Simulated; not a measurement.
# Al2HgSe4PbKBr3, r2SCAN: a self-consistent calculation at fixed positions

Program: an electronic-structure code (development build), plane waves with its own PAW datasets. The cell is a stack of two films. It was generated, and needn't be a real material.

## Input

Lengths are in Å, energies in eV and positions fractional. Keys for the starting density, mixing and convergence are left out.

```yaml
crystal:
  lattice:
    - [5.691474, -0.003693, 0.015132]
    - [-0.003693, 5.656261, -0.0013]
    - [0.03024, -0.002599, 11.174436]
  atoms:
    - { symbol: Al, position: [0.988944, 0.669782, 0.184217] }
    - { symbol: Hg, position: [0.49389, 0.697502, 0.444888] }
    - { symbol: Se, position: [0.732739, 0.936782, 0.29322] }
    - { symbol: Se, position: [0.708474, 0.416084, 0.063107] }
    - { symbol: Se, position: [0.227072, 0.379653, 0.282178] }
    - { symbol: Se, position: [0.258888, 0.906475, 0.093837] }
    - { symbol: Al, position: [0.983792, 0.159909, 0.440461] }
    - { symbol: Pb, position: [0.381132, 0.612344, 0.633269] }
    - { symbol: K, position: [0.859528, 0.092774, 0.847617] }
    - { symbol: Br, position: [0.849174, 0.600367, 0.616163] }
    - { symbol: Br, position: [0.375069, 0.099887, 0.627152] }
    - { symbol: Br, position: [0.331975, 0.626632, 0.861868] }
kpoints:
  mp_grid: { grid: [3, 3, 2], shift: [0.5, 0.0, 0.0] }
magnetization:
  spin_polarized: false
scf:
  occupations: { method: fermi_dirac }
  lower_state_search: "off"
hamiltonian:
  pseudopotentials: { kind: paw }
  xc: r2scan
basis:
  ecutwfc: 500
```

## Result

- Free energy: -58665.8757 eV per cell, -4888.8230 eV per atom (its zero depends on the PAW datasets)
- Energy extrapolated to zero smearing: -58665.7551 eV per cell
- Valence electrons: 134
- k-points at the start of the run: 10
- Spin: not polarised

Electrons near each atom are the smooth valence density's integral over a sphere (radii in Å: Al 1.40, Hg 1.40, Se 1.40, Pb 1.40, K 1.40, Br 1.40). The spheres may overlap, only waves up to 11 Å⁻¹ are summed, and the values aren't ionic charges.

| Atom | Electrons |
|---|---|
| Al 1 | 2.26 |
| Hg 2 | 18.92 |
| Se 3 | 15.07 |
| Se 4 | 14.85 |
| Se 5 | 14.99 |
| Se 6 | 14.93 |
| Al 7 | 1.76 |
| Pb 8 | 12.38 |
| K 9 | 7.79 |
| Br 10 | 6.18 |
| Br 11 | 6.15 |
| Br 12 | 6.07 |

Long-wave Fourier components of the smooth valence density, as its integral over the cell times exp(-iG·r), in electrons:

| h k l | d, Å | Re | Im |
|---|---|---|---|
| 0 0 1 | 11.174 | -8.53 | -23.9 |
| 1 0 0 | 5.691 | -24.7 | -7.04 |
| 0 1 0 | 5.656 | -9.66 | 20.1 |
| 0 0 2 | 5.587 | -0.38 | -9.41 |
| 1 0 1 | 5.082 | 19.0 | 5.14 |
| 1 0 -1 | 5.061 | 15.9 | 4.82 |
| 0 1 -1 | 5.048 | 9.00 | -11.5 |
| 0 1 1 | 5.046 | 6.57 | -23.1 |
| 1 -1 0 | 4.015 | 4.21 | 25.7 |
| 1 1 0 | 4.009 | 16.1 | -13.6 |
| 1 0 2 | 3.998 | -25.4 | 6.75 |
| 1 0 -2 | 3.976 | -3.54 | 1.91 |
| 0 1 -2 | 3.976 | -10.4 | 5.02 |
| 0 1 2 | 3.974 | -7.87 | 19.1 |

This state isn't known to be the ground state.
